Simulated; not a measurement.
# Ti2As2, r2SCAN +U: a self-consistent calculation at fixed positions

Program: an electronic-structure code (development build), plane waves with its own PAW datasets. The cell is a known structure type with other elements put in, at an estimated volume. It was generated, and needn't be a real material.

## Input

Lengths are in Å, energies in eV and positions fractional. Keys for the starting density, mixing and convergence are left out.

```yaml
crystal:
  lattice:
    - [5.17588999, 2.587945, 2.587945]
    - [2.587945, 5.17588999, 2.587945]
    - [2.587945, 2.587945, 5.17588999]
  symmetry: { detect: false, time_reversal: true }
  atoms:
    - { symbol: Ti, position: [0.0, 0.0, 0.0], spin: 1.0 }
    - { symbol: Ti, position: [0.5, 0.5, 0.5], spin: 1.0 }
    - { symbol: As, position: [0.25, 0.25, 0.25] }
    - { symbol: As, position: [0.75, 0.75, 0.75] }
kpoints:
  mp_grid: { grid: [6, 6, 6], shift: [0.5, 0.5, 0.5] }
magnetization:
  spin_polarized: true
scf:
  occupations: { method: gaussian, width: 0.0235 }
hamiltonian:
  pseudopotentials: { kind: paw }
  xc: r2scan
  hubbard:
    projectors: all-electron-ortho-atomic
    sites: [{ species: Ti, l: d, u_eff: 3.37 }]
basis:
  ecutwfc: 500
```

## Result

- Free energy: -14736.1706 eV per cell, -3684.0427 eV per atom (its zero depends on the PAW datasets)
- Energy extrapolated to zero smearing: -14736.1706 eV per cell
- Valence electrons: 54
- k-points at the start of the run: 108
- Spin: collinear
- Total spin moment of the cell: about 0.0 μB

Electrons near each atom are the smooth valence density's integral over a sphere (radii in Å: Ti 1.40, As 1.40). The spheres may overlap, only waves up to 11 Å⁻¹ are summed, and the values aren't ionic charges. The spin moments are the program's own, from other spheres that don't overlap.

| Atom | Electrons | Spin moment, μB |
|---|---|---|
| Ti 1 | 10.91 | 0.91 |
| Ti 2 | 10.91 | -0.96 |
| As 3 | 14.52 | 0.01 |
| As 4 | 14.52 | 0.01 |

Long-wave Fourier components of the smooth valence density, as the integral over the cell of the density times exp(-iG·r), in electrons:

| h k l | d, Å | Re | Im |
|---|---|---|---|
| 0 1 0 | 3.121 | 0.06 | 0.00 |
| 0 0 1 | 3.121 | 0.05 | 0.00 |
| 1 0 0 | 3.121 | 0.06 | 0.00 |
| 2 2 2 | 2.988 | -5.86 | 0.00 |
| 0 1 1 | 2.988 | -5.83 | 0.00 |
| 1 0 1 | 2.988 | -5.84 | 0.00 |
| 1 1 0 | 2.988 | -5.77 | 0.00 |
| 1 1 2 | 2.588 | 30.9 | 0.00 |
| 1 2 1 | 2.588 | 31.0 | 0.00 |
| 2 1 1 | 2.588 | 31.0 | 0.00 |
| 1 2 2 | 2.375 | -0.02 | 0.00 |
| 2 1 2 | 2.375 | -0.02 | 0.00 |
| 2 2 1 | 2.375 | -0.17 | 0.00 |
| 3 3 3 | 1.992 | -0.16 | 0.00 |

This state isn't known to be the ground state.
